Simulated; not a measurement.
# PtCdN12, a composed functional: a self-consistent calculation at fixed positions

Program: an electronic-structure code (development build), plane waves with its own PAW datasets. The cell is a known structure type with other elements put in, then strained and with its atoms displaced. It was generated, and needn't be a real material.

## Input

Lengths are in Å, energies in eV and positions fractional. Keys for the starting density, mixing and convergence are left out.

```yaml
crystal:
  lattice:
    - [-0.014137, 5.831868, 5.783606]
    - [5.553355, 0.09608, 5.673389]
    - [5.63967, 5.807966, 0.009765]
  atoms:
    - { symbol: Pt, position: [0.997143, 0.993622, 0.028198] }
    - { symbol: Cd, position: [0.502715, 0.498242, 0.506585] }
    - { symbol: "N", position: [0.703052, 0.728789, 0.285066] }
    - { symbol: "N", position: [0.282469, 0.288284, 0.708417] }
    - { symbol: "N", position: [0.281562, 0.716457, 0.721111] }
    - { symbol: "N", position: [0.731907, 0.282725, 0.282745] }
    - { symbol: "N", position: [0.708641, 0.298512, 0.707839] }
    - { symbol: "N", position: [0.276128, 0.713189, 0.300165] }
    - { symbol: "N", position: [0.811294, 0.829526, 0.193788] }
    - { symbol: "N", position: [0.187314, 0.193999, 0.790604] }
    - { symbol: "N", position: [0.182261, 0.809937, 0.827607] }
    - { symbol: "N", position: [0.815006, 0.178873, 0.191996] }
    - { symbol: "N", position: [0.796309, 0.181585, 0.813691] }
    - { symbol: "N", position: [0.191481, 0.803542, 0.18829] }
kpoints:
  mp_grid: { grid: [3, 3, 3], shift: [0.5, 0.5, 0.0] }
magnetization:
  spin_polarized: false
scf:
  occupations: { method: fermi_dirac }
  lower_state_search: "off"
hamiltonian:
  pseudopotentials: { kind: paw }
  xc: { exchange: r2scan, correlation: pbesol }
basis:
  ecutwfc: 500
```

## Result

- Free energy: -25446.7379 eV per cell, -1817.6241 eV per atom (its zero depends on the PAW datasets)
- Energy extrapolated to zero smearing: -25446.5611 eV per cell
- Valence electrons: 98
- k-points at the start of the run: 14
- Spin: not polarised

Electrons near each atom are the smooth valence density's integral over a sphere (radii in Å: Pt 1.40, Cd 1.40, N 1.02). The spheres may overlap, only waves up to 11 Å⁻¹ are summed, and the values aren't ionic charges.

| Atom | Electrons |
|---|---|
| Pt 1 | 17.34 |
| Cd 2 | 18.45 |
| N 3 | 5.29 |
| N 4 | 5.67 |
| N 5 | 5.55 |
| N 6 | 5.66 |
| N 7 | 5.54 |
| N 8 | 5.49 |
| N 9 | 5.40 |
| N 10 | 5.68 |
| N 11 | 5.59 |
| N 12 | 5.78 |
| N 13 | 5.52 |
| N 14 | 5.56 |

Long-wave Fourier components of the smooth valence density, as its integral over the cell times exp(-iG·r), in electrons:

| h k l | d, Å | Re | Im |
|---|---|---|---|
| 1 0 0 | 6.636 | 2.51 | 0.69 |
| 1 1 1 | 6.613 | 3.01 | -0.75 |
| 0 0 1 | 6.601 | 1.22 | -2.23 |
| 0 1 0 | 6.468 | 2.77 | 0.71 |
| 1 0 1 | 5.771 | 53.8 | -3.69 |
| 1 1 0 | 5.722 | 54.2 | 2.13 |
| 0 1 1 | 5.603 | 53.9 | -3.07 |
| 2 1 1 | 4.107 | 19.7 | -4.50 |
| 1 1 2 | 4.046 | 19.2 | -4.11 |
| 1 0 -1 | 4.040 | 19.0 | 3.86 |
| 0 1 -1 | 4.021 | 19.3 | 5.56 |
| 1 -1 0 | 3.994 | 19.2 | 0.61 |
| 1 2 1 | 3.968 | 20.3 | -0.05 |
| 2 1 2 | 3.494 | -0.61 | -2.44 |

This state isn't known to be the ground state.
